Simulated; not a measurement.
# Ag5CdCa6As6, PBE: a self-consistent calculation at fixed positions

Program: an electronic-structure code (development build), plane waves with its own PAW datasets. The cell is a crystal's, with a point defect. It was generated, and needn't be a real material.

## Input

Lengths are in Å, energies in eV and positions fractional. Keys for the starting density, mixing and convergence are left out.

```yaml
crystal:
  lattice:
    - [7.139941, 0.033119, 0.093508]
    - [-3.541288, 6.215463, 0.07916]
    - [0.11085, 0.172356, 8.654508]
  atoms:
    - { symbol: Ag, position: [0.275773, 0.007308, 0.004157] }
    - { symbol: Ag, position: [0.237615, 0.988795, 0.497294] }
    - { symbol: Ag, position: [0.780341, 0.723811, 0.974845] }
    - { symbol: Cd, position: [0.708901, 0.707043, 0.495019] }
    - { symbol: Ag, position: [0.984056, 0.26211, 0.021271] }
    - { symbol: Ag, position: [0.048609, 0.305328, 0.471917] }
    - { symbol: Ca, position: [0.609541, 0.997938, 0.246373] }
    - { symbol: Ca, position: [0.577065, 0.988917, 0.753434] }
    - { symbol: Ca, position: [0.386085, 0.412071, 0.267473] }
    - { symbol: Ca, position: [0.418127, 0.430627, 0.74269] }
    - { symbol: Ca, position: [0.941746, 0.52626, 0.228193] }
    - { symbol: Ca, position: [0.025478, 0.570957, 0.743015] }
    - { symbol: As, position: [0.350635, 0.648862, 0.009153] }
    - { symbol: As, position: [0.31318, 0.677632, 0.486836] }
    - { symbol: As, position: [0.67273, 0.347866, 0.00604] }
    - { symbol: As, position: [0.669233, 0.334997, 0.474498] }
    - { symbol: As, position: [0.999554, 0.029794, 0.248287] }
    - { symbol: As, position: [0.991938, 0.936011, 0.744243] }
kpoints:
  mp_grid: { grid: [3, 3, 2], shift: [0.5, 0.5, 0.0] }
magnetization:
  spin_polarized: false
scf:
  occupations: { method: fermi_dirac }
  lower_state_search: "off"
hamiltonian:
  pseudopotentials: { kind: paw }
  xc: pbe
basis:
  ecutwfc: 420
```

## Result

- Free energy: -86255.1460 eV per cell, -4791.9526 eV per atom (its zero depends on the PAW datasets)
- Energy extrapolated to zero smearing: -86255.0743 eV per cell
- Valence electrons: 265
- k-points at the start of the run: 10
- Spin: not polarised

Electrons near each atom are the smooth valence density's integral over a sphere (radii in Å: Ag 1.40, Cd 1.40, Ca 1.40, As 1.40). The spheres may overlap, only waves up to 11 Å⁻¹ are summed, and the values aren't ionic charges.

| Atom | Electrons |
|---|---|
| Ag 1 | 18.03 |
| Ag 2 | 18.12 |
| Ag 3 | 18.23 |
| Cd 4 | 18.88 |
| Ag 5 | 18.19 |
| Ag 6 | 18.23 |
| Ca 7 | 8.57 |
| Ca 8 | 8.43 |
| Ca 9 | 8.63 |
| Ca 10 | 8.48 |
| Ca 11 | 8.68 |
| Ca 12 | 8.58 |
| As 13 | 14.12 |
| As 14 | 14.34 |
| As 15 | 14.32 |
| As 16 | 14.21 |
| As 17 | 14.15 |
| As 18 | 14.13 |

Long-wave Fourier components of the smooth valence density, as its integral over the cell times exp(-iG·r), in electrons:

| h k l | d, Å | Re | Im |
|---|---|---|---|
| 0 0 1 | 8.647 | -1.30 | -8.83 |
| 0 1 0 | 6.228 | 2.63 | 2.35 |
| 1 0 0 | 6.216 | 20.1 | -0.84 |
| 1 -1 0 | 6.171 | 16.3 | -3.86 |
| 0 1 1 | 5.152 | -14.8 | -2.13 |
| 1 0 1 | 5.151 | 3.63 | 5.52 |
| 1 -1 1 | 5.029 | 7.82 | -0.81 |
| 1 -1 -1 | 5.017 | -14.6 | -6.15 |
| 0 1 -1 | 4.961 | 21.8 | -5.52 |
| 1 0 -1 | 4.949 | 2.02 | 12.2 |
| 0 0 2 | 4.324 | 71.9 | 7.49 |
| 1 0 2 | 3.622 | -15.3 | -8.14 |
| 0 1 2 | 3.620 | -19.6 | -1.50 |
| 1 1 0 | 3.602 | 13.1 | -38.2 |

This state isn't known to be the ground state.
